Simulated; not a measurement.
# WCr3Sn8, PBE: a self-consistent calculation at fixed positions

Program: an electronic-structure code (development build), plane waves with its own PAW datasets. The cell is a crystal's, with a point defect. It was generated, and needn't be a real material.

## Input

Lengths are in Å, energies in eV and positions fractional. Keys for the starting density, mixing and convergence are left out.

```yaml
crystal:
  lattice:
    - [-0.058106, 5.399607, -0.11272]
    - [0.031529, -2.891723, 9.601603]
    - [4.73222, 2.649303, -0.055096]
  atoms:
    - { symbol: W, position: [0.186428, 0.255115, 0.971022] }
    - { symbol: Cr, position: [0.852871, 0.746155, 0.034738] }
    - { symbol: Cr, position: [0.076561, 0.252942, 0.54891] }
    - { symbol: Cr, position: [0.390182, 0.780576, 0.491142] }
    - { symbol: Sn, position: [0.389839, 0.839407, 0.036226] }
    - { symbol: Sn, position: [0.541431, 0.154732, 0.047401] }
    - { symbol: Sn, position: [0.85397, 0.679414, 0.500654] }
    - { symbol: Sn, position: [0.624903, 0.314071, 0.471929] }
    - { symbol: Sn, position: [0.825705, 0.988111, 0.342529] }
    - { symbol: Sn, position: [0.134027, 0.993852, 0.697805] }
    - { symbol: Sn, position: [0.446875, 0.519422, 0.175574] }
    - { symbol: Sn, position: [0.040801, 0.482608, 0.837158] }
kpoints:
  mp_grid: { grid: [4, 2, 4], shift: [0.5, 0.5, 0.0] }
magnetization:
  spin_polarized: false
scf:
  occupations: { method: fermi_dirac }
  lower_state_search: "off"
hamiltonian:
  pseudopotentials: { kind: paw }
  xc: pbe
basis:
  ecutwfc: 420
```

## Result

- Free energy: -68707.0052 eV per cell, -5725.5838 eV per atom (its zero depends on the PAW datasets)
- Energy extrapolated to zero smearing: -68706.8126 eV per cell
- Valence electrons: 168
- k-points at the start of the run: 16
- Spin: not polarised

Electrons near each atom are the smooth valence density's integral over a sphere (radii in Å: W 1.40, Cr 1.40, Sn 1.40). The spheres may overlap, only waves up to 11 Å⁻¹ are summed, and the values aren't ionic charges.

| Atom | Electrons |
|---|---|
| W 1 | 12.48 |
| Cr 2 | 13.48 |
| Cr 3 | 13.43 |
| Cr 4 | 13.49 |
| Sn 5 | 12.35 |
| Sn 6 | 12.43 |
| Sn 7 | 12.29 |
| Sn 8 | 12.44 |
| Sn 9 | 12.38 |
| Sn 10 | 12.33 |
| Sn 11 | 12.32 |
| Sn 12 | 12.28 |

Long-wave Fourier components of the smooth valence density, as its integral over the cell times exp(-iG·r), in electrons:

| h k l | d, Å | Re | Im |
|---|---|---|---|
| 0 1 0 | 9.539 | 5.32 | 1.78 |
| 0 2 0 | 4.770 | -25.3 | 6.31 |
| 0 0 1 | 4.761 | -0.45 | -4.47 |
| 1 -1 0 | 4.637 | 9.46 | 1.14 |
| 1 0 0 | 4.560 | 4.89 | -5.80 |
| 1 -1 1 | 4.556 | 5.75 | -10.5 |
| 1 0 1 | 4.483 | 8.95 | 16.0 |
| 0 1 -1 | 4.260 | -10.6 | 1.61 |
| 0 1 1 | 4.259 | 6.38 | -0.20 |
| 1 -2 0 | 3.866 | -4.85 | 4.25 |
| 1 -2 1 | 3.819 | -3.85 | -8.94 |
| 1 1 0 | 3.736 | -9.41 | -5.33 |
| 1 1 1 | 3.693 | -3.22 | -1.61 |
| 0 2 -1 | 3.370 | 9.25 | -6.45 |

This state isn't known to be the ground state.
